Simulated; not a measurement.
# TaPd3, PBE: a self-consistent calculation at fixed positions

Program: an electronic-structure code (development build), plane waves with its own PAW datasets. The cell is a known structure type with other elements put in, then strained and with its atoms displaced. It was generated, and needn't be a real material.

## Input

Lengths are in Å, energies in eV and positions fractional. Keys for the starting density, mixing and convergence are left out.

```yaml
crystal:
  lattice:
    - [0.024253, 3.937804, -0.010029]
    - [3.918703, 0.024253, -0.019437]
    - [1.991222, 1.991216, -4.018864]
  atoms:
    - { symbol: Ta, position: [0.972101, 0.055299, 0.956127] }
    - { symbol: Pd, position: [0.791304, 0.195029, 0.501211] }
    - { symbol: Pd, position: [0.33704, 0.843146, 0.45329] }
    - { symbol: Pd, position: [0.488934, 0.516186, 0.001426] }
kpoints:
  mp_grid: { grid: [5, 5, 5], shift: [0.0, 0.0, 0.5] }
magnetization:
  spin_polarized: false
scf:
  occupations: { method: fermi_dirac, width: 0.0106 }
  lower_state_search: "off"
hamiltonian:
  pseudopotentials: { kind: paw }
  xc: pbe
basis:
  ecutwfc: 420
```

## Result

- Free energy: -30850.9504 eV per cell, -7712.7376 eV per atom (its zero depends on the PAW datasets)
- Energy extrapolated to zero smearing: -30850.9499 eV per cell
- Valence electrons: 67
- k-points at the start of the run: 63
- Spin: not polarised

Electrons near each atom are the smooth valence density's integral over a sphere (radii in Å: Ta 1.40, Pd 1.40). The spheres may overlap, only waves up to 11 Å⁻¹ are summed, and the values aren't ionic charges.

| Atom | Electrons |
|---|---|
| Ta 1 | 11.22 |
| Pd 2 | 17.69 |
| Pd 3 | 17.70 |
| Pd 4 | 17.59 |

Long-wave Fourier components of the smooth valence density, as the integral over the cell of the density times exp(-iG·r), in electrons:

| h k l | d, Å | Re | Im |
|---|---|---|---|
| 0 0 1 | 4.004 | -5.15 | -1.72 |
| 1 0 1 | 3.541 | -6.30 | 2.65 |
| 0 1 1 | 3.533 | -13.4 | 0.69 |
| 1 0 0 | 3.526 | -8.88 | 1.94 |
| 0 1 0 | 3.506 | 5.84 | -2.69 |
| 1 1 1 | 2.795 | -1.36 | 7.50 |
| 1 -1 0 | 2.760 | -3.97 | 10.5 |
| 1 1 2 | 2.303 | 29.5 | -2.81 |
| 1 1 0 | 2.280 | 25.6 | -8.27 |
| 1 -1 -1 | 2.276 | 28.6 | -4.53 |
| 1 -1 1 | 2.269 | 27.1 | 2.34 |
| 0 1 2 | 2.216 | -1.72 | 2.29 |
| 1 0 2 | 2.215 | -2.72 | 2.03 |
| 1 0 -1 | 2.204 | -0.14 | -3.61 |

This state isn't known to be the ground state.
